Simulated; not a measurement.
# Co2Ni4O6, PBE +U: a self-consistent calculation at fixed positions

Program: an electronic-structure code (development build), plane waves with its own PAW datasets. The cell is a known structure type with other elements put in, at an estimated volume. It was generated, and needn't be a real material.

## Input

Lengths are in Å, energies in eV and positions fractional. Keys for the starting density, mixing and convergence are left out.

```yaml
crystal:
  lattice:
    - [9.09277875, 0.0, 0.0]
    - [0.0, 3.84653927, 0.0]
    - [0.0, 0.0, 3.0906842]
  atoms:
    - { symbol: Co, position: [0.25, 0.25, 0.3432], spin: 3.0 }
    - { symbol: Co, position: [0.75, 0.75, 0.6568], spin: 3.0 }
    - { symbol: Ni, position: [0.0843, 0.75, 0.8067], spin: 2.0 }
    - { symbol: Ni, position: [0.4157, 0.75, 0.8067], spin: 2.0 }
    - { symbol: Ni, position: [0.5843, 0.25, 0.1933], spin: 2.0 }
    - { symbol: Ni, position: [0.9157, 0.25, 0.1933], spin: 2.0 }
    - { symbol: O, position: [0.25, 0.75, 0.437], spin: 0.0 }
    - { symbol: O, position: [0.75, 0.25, 0.563], spin: 0.0 }
    - { symbol: O, position: [0.09, 0.25, 0.866], spin: 0.0 }
    - { symbol: O, position: [0.41, 0.25, 0.866], spin: 0.0 }
    - { symbol: O, position: [0.59, 0.75, 0.134], spin: 0.0 }
    - { symbol: O, position: [0.91, 0.75, 0.134], spin: 0.0 }
kpoints:
  mp_grid: { grid: [2, 5, 6], shift: [0.0, 0.0, 0.5] }
magnetization:
  spin_polarized: true
scf:
  occupations: { method: methfessel_paxton, width: 0.1631 }
  lower_state_search: full
hamiltonian:
  pseudopotentials: { kind: paw }
  xc: pbe
  hubbard:
    projectors: all-electron-ortho-atomic
    sites:
      - { species: Co, l: d, u_eff: 4.46 }
      - { species: Ni, l: d, u_eff: 5.23 }
basis:
  ecutwfc: 420
```

## Result

- Free energy: -36998.4217 eV per cell, -3083.2018 eV per atom (its zero depends on the PAW datasets)
- Energy extrapolated to zero smearing: -36998.4220 eV per cell
- Valence electrons: 142
- k-points at the start of the run: 30 (the crystal's symmetry wasn't imposed)
- Spin: collinear
- Total spin moment of the cell: about 0.0 μB

Electrons near each atom are the smooth valence density's integral over a sphere (radii in Å: Co 1.39, Ni 1.38, O 0.95). The spheres may overlap, only waves up to 11 Å⁻¹ are summed, and the values aren't ionic charges. The spin moments are the program's own, from other spheres that don't overlap.

| Atom | Electrons | Spin moment, μB |
|---|---|---|
| Co 1 | 16.91 | -2.49 |
| Co 2 | 16.91 | 2.49 |
| Ni 3 | 18.24 | -1.57 |
| Ni 4 | 18.24 | 1.58 |
| Ni 5 | 18.24 | 1.57 |
| Ni 6 | 18.24 | -1.58 |
| O 7 | 5.83 | -0.07 |
| O 8 | 5.83 | 0.07 |
| O 9 | 5.82 | -0.19 |
| O 10 | 5.82 | 0.07 |
| O 11 | 5.82 | 0.19 |
| O 12 | 5.82 | -0.07 |

Long-wave Fourier components of the smooth valence density, as its integral over the cell times exp(-iG·r), in electrons:

| h k l | d, Å | Re | Im |
|---|---|---|---|
| 2 0 0 | 4.546 | -0.19 | -0.01 |
| 1 1 0 | 3.543 | 1.54 | 0.01 |
| 1 -1 0 | 3.543 | -1.54 | -0.01 |
| 0 0 1 | 3.091 | 8.81 | 0.00 |
| 1 0 1 | 2.926 | 8.34 | 0.01 |
| 1 0 -1 | 2.926 | -8.34 | -0.01 |
| 2 0 1 | 2.556 | 33.1 | -0.01 |
| 2 0 -1 | 2.556 | 33.1 | -0.01 |
| 0 1 1 | 2.409 | -49.1 | 0.01 |
| 0 1 -1 | 2.409 | 49.1 | -0.01 |
| 3 1 0 | 2.381 | 47.0 | 0.00 |
| 3 -1 0 | 2.381 | -47.0 | 0.00 |
| 1 1 1 | 2.329 | 8.16 | 0.03 |
| 1 1 -1 | 2.329 | 8.16 | 0.03 |

This state isn't known to be the ground state.
